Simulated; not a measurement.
# CBr4, PBE: a self-consistent calculation at fixed positions

Program: an electronic-structure code (development build), plane waves with its own PAW datasets. The system is an isolated atom, molecule or cluster in a periodic box.

## Input

Lengths are in Å, energies in eV and positions fractional. Keys for the starting density, mixing and convergence are left out.

```yaml
crystal:
  lattice:
    - [12.093857, 0.0, 0.0]
    - [0.0, 12.48525, 0.0]
    - [0.0, 0.0, 12.475387]
  atoms:
    - { symbol: C, position: [0.501679927, 0.510818109, 0.500683727] }
    - { symbol: Br, position: [0.397047091, 0.61539974, 0.443270821] }
    - { symbol: Br, position: [0.426608311, 0.38460026, 0.55127044] }
    - { symbol: Br, position: [0.602952909, 0.47246243, 0.384904335] }
    - { symbol: Br, position: [0.585432104, 0.575127497, 0.615095665] }
kpoints:
  mp_grid: { grid: [1, 1, 1], shift: [0.0, 0.0, 0.0] }
magnetization:
  spin_polarized: false
scf:
  occupations: { method: fermi_dirac, width: 0.0112 }
  lower_state_search: "off"
hamiltonian:
  pseudopotentials: { kind: paw }
  xc: pbe
basis:
  ecutwfc: 420
```

## Result

- Free energy: -11382.4947 eV per cell, -2276.4989 eV per atom (its zero depends on the PAW datasets)
- Energy extrapolated to zero smearing: -11382.4947 eV per cell
- Valence electrons: 32
- k-points at the start of the run: 1
- Spin: not polarised

Electrons near each atom are the smooth valence density's integral over a sphere (radii in Å: C 1.06, Br 1.40). The spheres may overlap, only waves up to 11 Å⁻¹ are summed, and the values aren't ionic charges.

| Atom | Electrons |
|---|---|
| C 1 | 3.86 |
| Br 2 | 6.14 |
| Br 3 | 6.17 |
| Br 4 | 6.15 |
| Br 5 | 6.17 |

Long-wave Fourier components of the smooth valence density, as its integral over the cell times exp(-iG·r), in electrons:

| h k l | d, Å | Re | Im |
|---|---|---|---|
| 0 1 0 | 12.485 | -26.2 | 2.13 |
| 0 0 1 | 12.475 | -26.3 | -0.21 |
| 1 0 0 | 12.094 | -26.0 | 0.48 |
| 0 1 1 | 8.825 | 21.6 | -1.02 |
| 0 1 -1 | 8.825 | 21.2 | -2.07 |
| 1 1 0 | 8.687 | 21.2 | -3.09 |
| 1 -1 0 | 8.687 | 21.5 | -0.20 |
| 1 0 1 | 8.683 | 21.4 | 0.58 |
| 1 0 -1 | 8.683 | 21.5 | 1.13 |
| 1 1 1 | 7.129 | -17.9 | -1.35 |
| 1 1 -1 | 7.129 | -17.1 | 3.96 |
| 1 -1 1 | 7.129 | -17.6 | 1.89 |
| 1 -1 -1 | 7.129 | -17.4 | -3.21 |
| 0 2 0 | 6.243 | 13.4 | -3.10 |

This state isn't known to be the ground state.
